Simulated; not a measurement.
# HfGa, RPBE with spin-orbit coupling: a self-consistent calculation at fixed positions

Program: an electronic-structure code (development build), plane waves with its own PAW datasets. The cell is a known structure type with other elements put in, then strained and with its atoms displaced. It was generated, and needn't be a real material.

## Input

Lengths are in Å, energies in eV and positions fractional. Keys for the starting density, mixing and convergence are left out.

```yaml
crystal:
  lattice:
    - [3.339714, 0.00216, -0.010689]
    - [0.00216, 3.345283, -0.003956]
    - [-0.010689, -0.003956, 3.35038]
  atoms:
    - { symbol: Hf, position: [0.499808, 0.498322, 0.496592] }
    - { symbol: Ga, position: [0.00556, 0.00108, 0.027922] }
kpoints:
  mp_grid: { grid: [5, 5, 5], shift: [0.0, 0.5, 0.5] }
magnetization:
  noncollinear: true
  spin_orbit: true
scf:
  occupations: { method: fermi_dirac }
hamiltonian:
  pseudopotentials: { kind: paw_fr }
  xc: rpbe
basis:
  ecutwfc: 420
```

## Result

- Free energy: -19541.5118 eV per cell, -9770.7559 eV per atom (its zero depends on the PAW datasets)
- Energy extrapolated to zero smearing: -19541.4753 eV per cell
- Valence electrons: 39
- k-points at the start of the run: 63
- Spin: spinor wavefunctions, with every site's spin moment under 0.01 μB

Electrons near each atom are the smooth valence density's integral over a sphere (radii in Å: Hf 1.40, Ga 1.40). The spheres may overlap, only waves up to 11 Å⁻¹ are summed, and the values aren't ionic charges.

| Atom | Electrons |
|---|---|
| Hf 1 | 23.99 |
| Ga 2 | 12.21 |

Long-wave Fourier components of the smooth valence density, as its integral over the cell times exp(-iG·r), in electrons:

| h k l | d, Å | Re | Im |
|---|---|---|---|
| 0 0 1 | 3.350 | -9.10 | -2.10 |
| 0 1 0 | 3.345 | -8.95 | -0.26 |
| 1 0 0 | 3.340 | -8.95 | -0.36 |
| 1 0 -1 | 2.373 | 22.2 | 0.81 |
| 0 1 -1 | 2.370 | 22.1 | 1.16 |
| 1 1 0 | 2.365 | 22.2 | -0.16 |
| 0 1 1 | 2.365 | 22.0 | -0.96 |
| 1 -1 0 | 2.362 | 22.2 | -0.35 |
| 1 0 1 | 2.358 | 22.0 | -1.31 |
| 1 1 -1 | 1.938 | -5.03 | 1.01 |
| 1 -1 -1 | 1.933 | -5.02 | 1.34 |
| 1 -1 1 | 1.928 | -5.07 | -1.49 |
| 1 1 1 | 1.927 | -5.08 | -1.82 |
| 0 0 2 | 1.675 | 15.2 | -1.64 |

This state isn't known to be the ground state.
